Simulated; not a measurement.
# Ge2Co2Ti2, a composed functional: a self-consistent calculation at fixed positions

Program: an electronic-structure code (development build), plane waves with its own PAW datasets. The cell is a known structure type with other elements put in, at an estimated volume. It was generated, and needn't be a real material.

## Input

Lengths are in Å, energies in eV and positions fractional. Keys for the starting density, mixing and convergence are left out.

```yaml
crystal:
  lattice:
    - [4.1338, 0.0, 0.0]
    - [-2.0669, 3.57998, 0.0]
    - [0.0, 0.0, 5.197557]
  atoms:
    - { symbol: Ge, position: [0.3333, 0.6667, 0.75] }
    - { symbol: Ge, position: [0.6666, 0.3333, 0.25] }
    - { symbol: Co, position: [0.3333, 0.6667, 0.25] }
    - { symbol: Co, position: [0.6666, 0.3333, 0.75] }
    - { symbol: Ti, position: [0.0, 0.0, 0.0] }
    - { symbol: Ti, position: [0.0, 0.0, 0.5] }
kpoints:
  mp_grid: { grid: [5, 5, 4], shift: [0.0, 0.0, 0.5] }
magnetization:
  spin_polarized: false
scf:
  occupations: { method: fermi_dirac }
  lower_state_search: "off"
hamiltonian:
  pseudopotentials: { kind: paw }
  xc: { exchange: b88, correlation: lyp }
basis:
  ecutwfc: 420
```

## Result

- Free energy: -23892.7896 eV per cell, -3982.1316 eV per atom (its zero depends on the PAW datasets)
- Energy extrapolated to zero smearing: -23892.6964 eV per cell
- Valence electrons: 86
- k-points at the start of the run: 18
- Spin: not polarised

Electrons near each atom are the smooth valence density's integral over a sphere (radii in Å: Ge 1.40, Co 1.39, Ti 1.40). The spheres may overlap, only waves up to 11 Å⁻¹ are summed, and the values aren't ionic charges.

| Atom | Electrons |
|---|---|
| Ge 1 | 13.55 |
| Ge 2 | 13.55 |
| Co 3 | 17.18 |
| Co 4 | 17.18 |
| Ti 5 | 11.21 |
| Ti 6 | 11.21 |

Long-wave Fourier components of the smooth valence density, as the integral over the cell of the density times exp(-iG·r), in electrons:

| h k l | d, Å | Re | Im |
|---|---|---|---|
| 0 1 0 | 3.580 | -7.64 | 0.00 |
| 1 0 0 | 3.580 | -7.66 | -0.01 |
| 1 -1 0 | 3.580 | -7.66 | -0.01 |
| 0 1 1 | 2.948 | 5.11 | 0.00 |
| 0 1 -1 | 2.948 | -5.11 | 0.00 |
| 1 0 1 | 2.948 | -5.11 | 0.00 |
| 1 0 -1 | 2.948 | 5.11 | 0.00 |
| 1 -1 1 | 2.948 | 5.11 | 0.00 |
| 1 -1 -1 | 2.948 | -5.11 | 0.00 |
| 0 0 2 | 2.599 | -28.5 | 0.00 |
| 0 1 2 | 2.103 | 27.8 | 0.00 |
| 0 1 -2 | 2.103 | 27.8 | 0.00 |
| 1 0 2 | 2.103 | 27.8 | 0.01 |
| 1 0 -2 | 2.103 | 27.8 | 0.01 |

This state isn't known to be the ground state. Spin polarisation was switched off, and a magnetic state may lie much lower.
